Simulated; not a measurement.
# Ho2N2, r2SCAN +U: a self-consistent calculation at fixed positions

Program: an electronic-structure code (development build), plane waves with its own PAW datasets. The cell is a known structure type with other elements put in, at an estimated volume. It was generated, and needn't be a real material.

## Input

Lengths are in Å, energies in eV and positions fractional. Keys for the starting density, mixing and convergence are left out.

```yaml
crystal:
  lattice:
    - [4.84249002, 2.42124501, 2.42124501]
    - [2.42124501, 4.84249002, 2.42124501]
    - [2.42124501, 2.42124501, 4.84249002]
  atoms:
    - { symbol: Ho, position: [0.0, 0.0, 0.0], spin: 4.0 }
    - { symbol: Ho, position: [0.5, 0.5, 0.5], spin: 4.0 }
    - { symbol: "N", position: [0.25, 0.25, 0.25] }
    - { symbol: "N", position: [0.75, 0.75, 0.75] }
kpoints:
  mp_grid: { grid: [6, 6, 6], shift: [0.5, 0.5, 0.5] }
magnetization:
  spin_polarized: true
scf:
  occupations: { method: gaussian, width: 0.0421 }
hamiltonian:
  pseudopotentials: { kind: paw }
  xc: r2scan
  hubbard:
    projectors: all-electron-ortho-atomic
    sites: [{ species: Ho, l: f, u_eff: 6.89 }]
basis:
  ecutwfc: 500
```

## Result

- Free energy: -23440.9244 eV per cell, -5860.2311 eV per atom (its zero depends on the PAW datasets)
- Energy extrapolated to zero smearing: -23440.9244 eV per cell
- Valence electrons: 52
- k-points at the start of the run: 108 (the crystal's symmetry wasn't imposed)
- Spin: collinear
- Total spin moment of the cell: about 8.0 μB

Electrons near each atom are the smooth valence density's integral over a sphere (radii in Å: Ho 1.40, N 1.02). The spheres may overlap, only waves up to 11 Å⁻¹ are summed, and the values aren't ionic charges. The spin moments are the program's own, from other spheres that don't overlap.

| Atom | Electrons | Spin moment, μB |
|---|---|---|
| Ho 1 | 18.95 | 3.99 |
| Ho 2 | 18.95 | 3.99 |
| N 3 | 4.90 | -0.07 |
| N 4 | 4.90 | -0.07 |

Long-wave Fourier components of the smooth valence density, as its integral over the cell times exp(-iG·r), in electrons:

| h k l | d, Å | Re | Im |
|---|---|---|---|
| 2 2 2 | 2.796 | 18.9 | 0.00 |
| 0 1 1 | 2.796 | 18.9 | 0.00 |
| 1 0 1 | 2.796 | 18.9 | 0.00 |
| 1 1 0 | 2.796 | 18.9 | 0.00 |
| 1 1 2 | 2.421 | 28.4 | 0.00 |
| 1 2 1 | 2.421 | 28.4 | 0.00 |
| 2 1 1 | 2.421 | 28.4 | 0.00 |
| 2 3 3 | 1.712 | 17.7 | 0.00 |
| 3 2 3 | 1.712 | 17.7 | 0.00 |
| 3 3 2 | 1.712 | 17.7 | 0.00 |
| 0 1 -1 | 1.712 | 17.7 | 0.00 |
| 1 0 -1 | 1.712 | 17.7 | 0.00 |
| 1 -1 0 | 1.712 | 17.7 | 0.00 |
| 3 1 2 | 1.460 | 9.45 | 0.00 |

This state isn't known to be the ground state. An open f shell has many self-consistent states, and a run often ends in a higher one.
